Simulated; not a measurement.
# Cr2Pb4, r2SCAN: a self-consistent calculation at fixed positions

Program: an electronic-structure code (development build), plane waves with its own PAW datasets. The cell matches entry 4031247 of the Crystallography Open Database, at 0.999 times its volume per atom.

## Input

Lengths are in Å, energies in eV and positions fractional. Keys for the starting density, mixing and convergence are left out.

```yaml
crystal:
  lattice:
    - [7.00222203, 2.83887374, 0.0]
    - [7.00222203, -2.83887374, 0.0]
    - [3.03182719, 0.0, -6.47225228]
  atoms:
    - { symbol: Cr, position: [0.818, 0.818, 0.631] }
    - { symbol: Cr, position: [0.182, 0.182, 0.369] }
    - { symbol: Pb, position: [0.145, 0.145, 0.895] }
    - { symbol: Pb, position: [0.855, 0.855, 0.105] }
    - { symbol: Pb, position: [0.524, 0.524, 0.743] }
    - { symbol: Pb, position: [0.476, 0.476, 0.257] }
kpoints:
  mp_grid: { grid: [4, 4, 3], shift: [0.0, 0.0, 0.0] }
magnetization:
  spin_polarized: false
scf:
  occupations: { method: fermi_dirac, width: 0.0522 }
  lower_state_search: "off"
hamiltonian:
  pseudopotentials: { kind: paw }
  xc: r2scan
basis:
  ecutwfc: 500
```

## Result

- Free energy: -54435.0355 eV per cell, -9072.5059 eV per atom (its zero depends on the PAW datasets)
- Energy extrapolated to zero smearing: -54434.9798 eV per cell
- Valence electrons: 84
- k-points at the start of the run: 17
- Spin: not polarised

Electrons near each atom are the smooth valence density's integral over a sphere (radii in Å: Cr 1.40, Pb 1.40). The spheres may overlap, only waves up to 11 Å⁻¹ are summed, and the values aren't ionic charges.

| Atom | Electrons |
|---|---|
| Cr 1 | 12.54 |
| Cr 2 | 12.54 |
| Pb 3 | 11.85 |
| Pb 4 | 11.85 |
| Pb 5 | 11.84 |
| Pb 6 | 11.84 |

Long-wave Fourier components of the smooth valence density, as its integral over the cell times exp(-iG·r), in electrons:

| h k l | d, Å | Re | Im |
|---|---|---|---|
| 0 0 1 | 6.472 | 0.71 | 0.00 |
| 1 1 0 | 6.341 | 0.24 | 0.00 |
| 1 1 1 | 5.969 | 12.6 | 0.00 |
| 1 0 0 | 5.182 | 1.62 | 0.00 |
| 0 1 0 | 5.182 | 1.62 | 0.00 |
| 1 0 1 | 4.438 | -3.89 | 0.00 |
| 0 1 1 | 4.438 | -3.89 | 0.00 |
| 1 1 -1 | 3.796 | 0.36 | 0.00 |
| 0 1 -1 | 3.741 | 11.6 | 0.00 |
| 1 0 -1 | 3.741 | 11.6 | 0.00 |
| 1 1 2 | 3.558 | 14.6 | 0.00 |
| 2 1 1 | 3.539 | 2.33 | 0.00 |
| 1 2 1 | 3.539 | 2.33 | 0.00 |
| 2 2 1 | 3.492 | 8.72 | 0.00 |

This state isn't known to be the ground state.
